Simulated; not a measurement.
# Re2Sc, HSE06: a self-consistent calculation at fixed positions

Program: an electronic-structure code (development build), plane waves with its own PAW datasets. The cell is a known structure type with other elements put in, then strained and with its atoms displaced. It was generated, and needn't be a real material.

## Input

Lengths are in Å, energies in eV and positions fractional. Keys for the starting density, mixing and convergence are left out.

```yaml
crystal:
  lattice:
    - [-0.025072, 3.251267, -0.060952]
    - [3.329806, -0.025072, 0.070846]
    - [1.566242, 1.687195, -4.035019]
  atoms:
    - { symbol: Re, position: [0.324201, 0.336425, 0.336724] }
    - { symbol: Re, position: [0.660163, 0.674624, 0.668609] }
    - { symbol: Sc, position: [0.985957, 0.992221, 0.002037] }
kpoints:
  mp_grid: { grid: [4, 4, 3], shift: [0, 0, 0] }
magnetization:
  spin_polarized: false
scf:
  occupations: { method: fermi_dirac, width: 0.0346 }
hamiltonian:
  pseudopotentials: { kind: paw }
  xc: hse06
basis:
  ecutwfc: 420
```

## Result

The hybrid ran on the mesh above. Its free energy and density were then corrected to a 6×6×5 mesh, by adding the change that a PBE run showed between the two meshes.

- Free energy: -23872.9002 eV per cell, -7957.6334 eV per atom (its zero depends on the PAW datasets)
- Valence electrons: 41
- k-points at the start of the run: 26
- Spin: not polarised

Electrons near each atom are the smooth valence density's integral over a sphere (radii in Å: Re 1.40, Sc 1.40). The spheres may overlap, only waves up to 11 Å⁻¹ are summed, and the values aren't ionic charges.

| Atom | Electrons |
|---|---|
| Re 1 | 13.98 |
| Re 2 | 13.99 |
| Sc 3 | 10.42 |

Long-wave Fourier components of the smooth valence density, as its integral over the cell times exp(-iG·r), in electrons:

| h k l | d, Å | Re | Im |
|---|---|---|---|
| 0 0 1 | 4.035 | -2.74 | 0.08 |
| 0 1 0 | 3.123 | -1.77 | 0.62 |
| 1 0 1 | 3.053 | -1.98 | 0.22 |
| 0 1 1 | 3.031 | -2.05 | 0.66 |
| 1 0 0 | 2.977 | -1.72 | 0.16 |
| 1 -1 0 | 2.341 | 16.8 | 1.19 |
| 1 1 1 | 2.308 | 16.4 | 0.58 |
| 0 1 -1 | 2.136 | 14.5 | 0.10 |
| 1 0 2 | 2.110 | 14.2 | 0.43 |
| 1 -1 1 | 2.076 | -0.62 | -0.21 |
| 0 1 2 | 2.050 | 13.5 | -0.55 |
| 1 0 -1 | 2.036 | 13.3 | 1.02 |
| 0 0 2 | 2.018 | -0.20 | 0.04 |
| 1 1 0 | 2.007 | -0.65 | 0.48 |

This state isn't known to be the ground state.
